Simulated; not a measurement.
# NPd2Al3, PBE0: a self-consistent calculation at fixed positions

Program: an electronic-structure code (development build), plane waves with its own PAW datasets. The cell is a known structure type with other elements put in, at an estimated volume. It was generated, and needn't be a real material.

## Input

Lengths are in Å, energies in eV and positions fractional. Keys for the starting density, mixing and convergence are left out.

```yaml
crystal:
  lattice:
    - [4.939743, 0.0, 0.0]
    - [-2.469871, 4.277947, 0.0]
    - [0.0, 0.0, 3.842032]
  atoms:
    - { symbol: "N", position: [0.0, 0.0, 0.0] }
    - { symbol: Pd, position: [0.3333, 0.6667, 0.0] }
    - { symbol: Pd, position: [0.6666, 0.3333, 0.0] }
    - { symbol: Al, position: [0.5, 0.0, 0.5] }
    - { symbol: Al, position: [0.5, 0.5, 0.5] }
    - { symbol: Al, position: [0.0, 0.5, 0.5] }
kpoints:
  mp_grid: { grid: [3, 3, 3], shift: [0, 0, 0] }
magnetization:
  spin_polarized: false
scf:
  occupations: { method: fermi_dirac, width: 0.0111 }
hamiltonian:
  pseudopotentials: { kind: paw }
  xc: pbe0
basis:
  ecutwfc: 420
```

## Result

The hybrid ran on the mesh above. Its free energy and density were then corrected to a 4×4×5 mesh, by adding the change that a PBE run showed between the two meshes.

- Free energy: -15942.6580 eV per cell, -2657.1097 eV per atom (its zero depends on the PAW datasets)
- Valence electrons: 50
- k-points at the start of the run: 8
- Spin: not polarised

Electrons near each atom are the smooth valence density's integral over a sphere (radii in Å: N 1.02, Pd 1.40, Al 1.40). The spheres may overlap, only waves up to 11 Å⁻¹ are summed, and the values aren't ionic charges.

| Atom | Electrons |
|---|---|
| N 1 | 4.23 |
| Pd 2 | 17.87 |
| Pd 3 | 17.87 |
| Al 4 | 2.86 |
| Al 5 | 2.86 |
| Al 6 | 2.86 |

Long-wave Fourier components of the smooth valence density, as its integral over the cell times exp(-iG·r), in electrons:

| h k l | d, Å | Re | Im |
|---|---|---|---|
| 0 1 0 | 4.278 | -11.6 | 0.00 |
| 1 0 0 | 4.278 | -11.6 | 0.00 |
| 1 -1 0 | 4.278 | -11.6 | 0.00 |
| 0 0 1 | 3.842 | 28.1 | 0.00 |
| 0 1 1 | 2.858 | -7.61 | 0.00 |
| 0 1 -1 | 2.858 | -7.61 | 0.00 |
| 1 -1 1 | 2.858 | -7.62 | 0.00 |
| 1 -1 -1 | 2.858 | -7.62 | 0.00 |
| 1 0 1 | 2.858 | -7.62 | 0.00 |
| 1 0 -1 | 2.858 | -7.62 | 0.00 |
| 1 1 0 | 2.470 | 22.3 | 0.01 |
| 1 -2 0 | 2.470 | 22.3 | 0.01 |
| 2 -1 0 | 2.470 | 22.3 | 0.01 |
| 0 2 0 | 2.139 | -6.10 | 0.00 |

This state isn't known to be the ground state.
